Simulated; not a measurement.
# ZrCo3B2, PBE: a self-consistent calculation at fixed positions

Program: an electronic-structure code (development build), plane waves with its own PAW datasets. The cell is disordered. It was generated, and needn't be a real material.

## Input

Lengths are in Å, energies in eV and positions fractional. Keys for the starting density, mixing and convergence are left out.

```yaml
crystal:
  lattice:
    - [4.865432, 0.71192, -0.159568]
    - [0.070098, 3.226406, -0.272441]
    - [-0.215524, -0.291662, 4.27355]
  atoms:
    - { symbol: Zr, position: [0.709925, 0.201594, 0.815436] }
    - { symbol: Co, position: [0.131385, 0.485635, 0.686981] }
    - { symbol: Co, position: [0.944594, 0.806484, 0.265535] }
    - { symbol: Co, position: [0.356854, 0.368396, 0.237144] }
    - { symbol: B, position: [0.4021, 0.809161, 0.955658] }
    - { symbol: B, position: [0.348447, 0.917768, 0.52982] }
kpoints:
  mp_grid: { grid: [4, 6, 4], shift: [0.0, 0.0, 0.5] }
magnetization:
  spin_polarized: false
scf:
  occupations: { method: fermi_dirac }
  lower_state_search: "off"
hamiltonian:
  pseudopotentials: { kind: paw }
  xc: pbe
basis:
  ecutwfc: 420
```

## Result

- Free energy: -19873.1748 eV per cell, -3312.1958 eV per atom (its zero depends on the PAW datasets)
- Energy extrapolated to zero smearing: -19873.0690 eV per cell
- Valence electrons: 69
- k-points at the start of the run: 48
- Spin: not polarised

Electrons near each atom are the smooth valence density's integral over a sphere (radii in Å: Zr 1.40, Co 1.39, B 1.15). The spheres may overlap, only waves up to 11 Å⁻¹ are summed, and the values aren't ionic charges.

| Atom | Electrons |
|---|---|
| Zr 1 | 10.45 |
| Co 2 | 17.46 |
| Co 3 | 16.84 |
| Co 4 | 17.59 |
| B 5 | 3.14 |
| B 6 | 3.14 |

Long-wave Fourier components of the smooth valence density, as its integral over the cell times exp(-iG·r), in electrons:

| h k l | d, Å | Re | Im |
|---|---|---|---|
| 1 0 0 | 4.838 | 9.57 | -12.1 |
| 0 0 1 | 4.229 | -2.57 | -7.03 |
| 1 0 -1 | 3.297 | -4.15 | 3.39 |
| 0 1 0 | 3.161 | -13.5 | -2.43 |
| 1 0 1 | 3.082 | -8.10 | 7.19 |
| 1 1 0 | 2.860 | -6.06 | 33.2 |
| 0 1 -1 | 2.721 | -3.96 | 2.38 |
| 1 1 -1 | 2.576 | -8.68 | 0.29 |
| 1 -1 0 | 2.475 | 5.39 | 1.51 |
| 2 0 0 | 2.419 | 1.32 | 6.37 |
| 0 1 1 | 2.378 | 9.83 | -7.56 |
| 1 -1 1 | 2.209 | -13.8 | -28.1 |
| 1 1 1 | 2.205 | 16.8 | -4.61 |
| 2 0 -1 | 2.164 | -28.5 | 12.5 |

This state isn't known to be the ground state.
